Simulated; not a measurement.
# RhLa2In8, r2SCAN: a self-consistent calculation at fixed positions

Program: an electronic-structure code (development build), plane waves with its own PAW datasets. The cell is disordered. It was generated, and needn't be a real material.

## Input

Lengths are in Å, energies in eV and positions fractional. Keys for the starting density, mixing and convergence are left out.

```yaml
crystal:
  lattice:
    - [5.747637, -1.185678, -1.23043]
    - [0.113613, 7.483011, -0.750695]
    - [0.51924, 0.350321, 7.035544]
  atoms:
    - { symbol: Rh, position: [0.301938, 0.752138, 0.30737] }
    - { symbol: La, position: [0.142962, 0.399728, 0.825327] }
    - { symbol: La, position: [0.402308, 0.871037, 0.884054] }
    - { symbol: In, position: [0.667863, 0.463162, 0.0615] }
    - { symbol: In, position: [0.082004, 0.081456, 0.116619] }
    - { symbol: In, position: [0.606169, 0.24186, 0.705148] }
    - { symbol: In, position: [0.076259, 0.396884, 0.356615] }
    - { symbol: In, position: [0.20154, 0.065464, 0.501155] }
    - { symbol: In, position: [0.88916, 0.972271, 0.739161] }
    - { symbol: In, position: [0.688966, 0.609583, 0.655795] }
    - { symbol: In, position: [0.794554, 0.813237, 0.333918] }
kpoints:
  mp_grid: { grid: [3, 3, 3], shift: [0.5, 0.5, 0.0] }
magnetization:
  spin_polarized: false
scf:
  occupations: { method: fermi_dirac, width: 0.0218 }
  lower_state_search: "off"
hamiltonian:
  pseudopotentials: { kind: paw }
  xc: r2scan
basis:
  ecutwfc: 500
```

## Result

- Free energy: -63839.5275 eV per cell, -5803.5934 eV per atom (its zero depends on the PAW datasets)
- Energy extrapolated to zero smearing: -63839.5212 eV per cell
- Valence electrons: 143
- k-points at the start of the run: 14
- Spin: not polarised

Electrons near each atom are the smooth valence density's integral over a sphere (radii in Å: Rh 1.40, La 1.40, In 1.40). The spheres may overlap, only waves up to 11 Å⁻¹ are summed, and the values aren't ionic charges.

| Atom | Electrons |
|---|---|
| Rh 1 | 15.96 |
| La 2 | 8.23 |
| La 3 | 8.19 |
| In 4 | 11.42 |
| In 5 | 11.58 |
| In 6 | 11.64 |
| In 7 | 11.45 |
| In 8 | 11.69 |
| In 9 | 11.71 |
| In 10 | 11.53 |
| In 11 | 11.44 |

Long-wave Fourier components of the smooth valence density, as its integral over the cell times exp(-iG·r), in electrons:

| h k l | d, Å | Re | Im |
|---|---|---|---|
| 0 1 0 | 7.402 | 6.94 | 5.32 |
| 0 0 1 | 6.971 | -10.6 | 0.28 |
| 1 0 0 | 5.847 | 9.51 | -1.93 |
| 0 1 -1 | 5.273 | -20.3 | -9.77 |
| 1 -1 0 | 5.024 | 16.4 | -1.80 |
| 0 1 1 | 4.897 | 11.1 | -3.90 |
| 1 0 -1 | 4.863 | 15.7 | 16.3 |
| 1 1 0 | 4.249 | 8.07 | -23.6 |
| 1 -1 -1 | 4.245 | -10.3 | -5.40 |
| 1 0 1 | 4.175 | -24.4 | -7.42 |
| 1 -1 1 | 3.926 | 5.59 | 3.75 |
| 1 1 -1 | 3.906 | 24.2 | -4.17 |
| 0 2 0 | 3.701 | 4.92 | 8.98 |
| 0 0 2 | 3.485 | -20.9 | 4.28 |

This state isn't known to be the ground state.
